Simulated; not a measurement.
# Rb4Sn2Te4, PBE: a self-consistent calculation at fixed positions

Program: an electronic-structure code (development build), plane waves with its own PAW datasets. The cell is a known structure type with other elements put in, then strained and with its atoms displaced. It was generated, and needn't be a real material.

## Input

Lengths are in Å, energies in eV and positions fractional. Keys for the starting density, mixing and convergence are left out.

```yaml
crystal:
  lattice:
    - [0.075052, 0.244791, 6.800083]
    - [7.688109, -3.766885, 3.343021]
    - [7.724251, 3.97764, -3.18481]
  atoms:
    - { symbol: Rb, position: [0.283181, 0.027744, 0.668519] }
    - { symbol: Rb, position: [0.626689, 0.993049, 0.261645] }
    - { symbol: Rb, position: [0.177867, 0.66905, 0.00624] }
    - { symbol: Rb, position: [0.838902, 0.306732, 0.991366] }
    - { symbol: Sn, position: [0.232362, 0.508152, 0.496289] }
    - { symbol: Sn, position: [0.709433, 0.49443, 0.47464] }
    - { symbol: Te, position: [0.31716, 0.779684, 0.415722] }
    - { symbol: Te, position: [0.689586, 0.198588, 0.576393] }
    - { symbol: Te, position: [0.182201, 0.417445, 0.770453] }
    - { symbol: Te, position: [0.833214, 0.561424, 0.232882] }
kpoints:
  mp_grid: { grid: [4, 3, 3], shift: [0.0, 0.0, 0.0] }
magnetization:
  spin_polarized: false
scf:
  occupations: { method: fermi_dirac }
  lower_state_search: "off"
hamiltonian:
  pseudopotentials: { kind: paw }
  xc: pbe
basis:
  ecutwfc: 420
```

## Result

- Free energy: -53040.2566 eV per cell, -5304.0257 eV per atom (its zero depends on the PAW datasets)
- Energy extrapolated to zero smearing: -53040.2162 eV per cell
- Valence electrons: 128
- k-points at the start of the run: 19
- Spin: not polarised

Electrons near each atom are the smooth valence density's integral over a sphere (radii in Å: Rb 1.40, Sn 1.40, Te 1.40). The spheres may overlap, only waves up to 11 Å⁻¹ are summed, and the values aren't ionic charges.

| Atom | Electrons |
|---|---|
| Rb 1 | 7.46 |
| Rb 2 | 7.45 |
| Rb 3 | 7.45 |
| Rb 4 | 7.45 |
| Sn 5 | 12.54 |
| Sn 6 | 12.55 |
| Te 7 | 14.27 |
| Te 8 | 14.25 |
| Te 9 | 14.26 |
| Te 10 | 14.29 |

Long-wave Fourier components of the smooth valence density, as its integral over the cell times exp(-iG·r), in electrons:

| h k l | d, Å | Re | Im |
|---|---|---|---|
| 0 1 1 | 7.703 | 33.3 | 2.38 |
| 0 0 1 | 7.158 | -35.9 | -3.70 |
| 0 1 0 | 7.005 | -34.7 | -2.52 |
| 1 1 0 | 6.257 | 3.07 | -0.40 |
| 1 0 -1 | 6.166 | -3.71 | -1.26 |
| 1 0 0 | 5.355 | 0.57 | -2.76 |
| 1 1 -1 | 4.999 | 0.69 | 0.23 |
| 1 1 1 | 4.468 | -27.3 | 2.20 |
| 0 1 2 | 4.370 | -26.6 | -8.68 |
| 1 -1 -1 | 4.330 | 23.4 | -4.22 |
| 0 2 1 | 4.266 | -22.2 | -1.08 |
| 1 0 -2 | 4.197 | -21.5 | 0.15 |
| 1 2 0 | 4.190 | 20.4 | 1.36 |
| 1 2 1 | 4.135 | 1.04 | 2.99 |

This state isn't known to be the ground state.
